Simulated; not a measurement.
# W2Fe2O8, PBE +U: a self-consistent calculation at fixed positions

Program: an electronic-structure code (development build), plane waves with its own PAW datasets. The cell matches entry 9000223 of the Crystallography Open Database, at 1.043 times its volume per atom. It carries a charge of -1 e.

## Input

Lengths are in Å, energies in eV and positions fractional. Keys for the starting density, mixing and convergence are left out.

```yaml
crystal:
  lattice:
    - [4.81955805, 0.0, 0.0]
    - [0.0, 5.80009931, 0.0]
    - [-0.00703718, 0.0, 5.03756877]
  atoms:
    - { symbol: W, position: [0.0, 0.1808, 0.25] }
    - { symbol: W, position: [0.0, 0.8192, 0.75] }
    - { symbol: Fe, position: [0.5, 0.3215, 0.75] }
    - { symbol: Fe, position: [0.5, 0.6785, 0.25] }
    - { symbol: O, position: [0.2167, 0.1017, 0.5833] }
    - { symbol: O, position: [0.7833, 0.1017, 0.9167] }
    - { symbol: O, position: [0.7833, 0.8983, 0.4167] }
    - { symbol: O, position: [0.2167, 0.8983, 0.0833] }
    - { symbol: O, position: [0.2583, 0.39, 0.09] }
    - { symbol: O, position: [0.7417, 0.39, 0.41] }
    - { symbol: O, position: [0.7417, 0.61, 0.91] }
    - { symbol: O, position: [0.2583, 0.61, 0.59] }
kpoints:
  mp_grid: { grid: [4, 3, 4], shift: [0.0, 0.5, 0.5] }
magnetization:
  spin_polarized: true
scf:
  occupations: { method: fermi_dirac }
hamiltonian:
  pseudopotentials: { kind: paw }
  xc: pbe
  hubbard:
    projectors: all-electron-ortho-atomic
    sites:
      - { species: Fe, l: d, u_eff: 1.45 }
      - { species: W, l: d, u_eff: 0.61 }
total_charge: -1
basis:
  ecutwfc: 420
```

## Result

- Free energy: -34256.9839 eV per cell, -2854.7487 eV per atom (its zero depends on the PAW datasets)
- Energy extrapolated to zero smearing: -34256.9171 eV per cell
- Valence electrons: 109
- k-points at the start of the run: 16
- Spin: collinear
- Total spin moment of the cell: about 7.0 μB

Electrons near each atom are the smooth valence density's integral over a sphere (radii in Å: W 1.40, Fe 1.40, O 0.95). The spheres may overlap, only waves up to 11 Å⁻¹ are summed, and the values aren't ionic charges. The spin moments are the program's own, from other spheres that don't overlap.

| Atom | Electrons | Spin moment, μB |
|---|---|---|
| W 1 | 12.91 | -0.17 |
| W 2 | 12.91 | -0.17 |
| Fe 3 | 15.49 | 3.28 |
| Fe 4 | 15.49 | 3.28 |
| O 5 | 5.75 | 0.05 |
| O 6 | 5.75 | 0.05 |
| O 7 | 5.75 | 0.05 |
| O 8 | 5.75 | 0.05 |
| O 9 | 5.71 | 0.07 |
| O 10 | 5.71 | 0.07 |
| O 11 | 5.71 | 0.07 |
| O 12 | 5.71 | 0.07 |

Long-wave Fourier components of the smooth valence density, as the integral over the cell of the density times exp(-iG·r), in electrons:

| h k l | d, Å | Re | Im |
|---|---|---|---|
| 0 1 0 | 5.800 | -2.19 | 0.00 |
| 1 0 0 | 4.820 | -3.23 | 0.00 |
| 0 1 1 | 3.803 | 5.74 | 0.00 |
| 0 1 -1 | 3.803 | -5.74 | 0.00 |
| 1 1 0 | 3.707 | 22.2 | 0.00 |
| 1 -1 0 | 3.707 | 22.2 | 0.00 |
| 1 1 -1 | 2.987 | 31.2 | 0.00 |
| 1 -1 -1 | 2.987 | -31.2 | 0.00 |
| 1 1 1 | 2.984 | -32.3 | 0.00 |
| 1 -1 1 | 2.984 | 32.3 | 0.00 |
| 0 2 0 | 2.900 | -14.5 | 0.00 |
| 0 0 2 | 2.519 | -17.2 | 0.00 |
| 0 2 1 | 2.513 | -8.98 | 0.00 |
| 0 2 -1 | 2.513 | 8.98 | 0.00 |

This state isn't known to be the ground state.
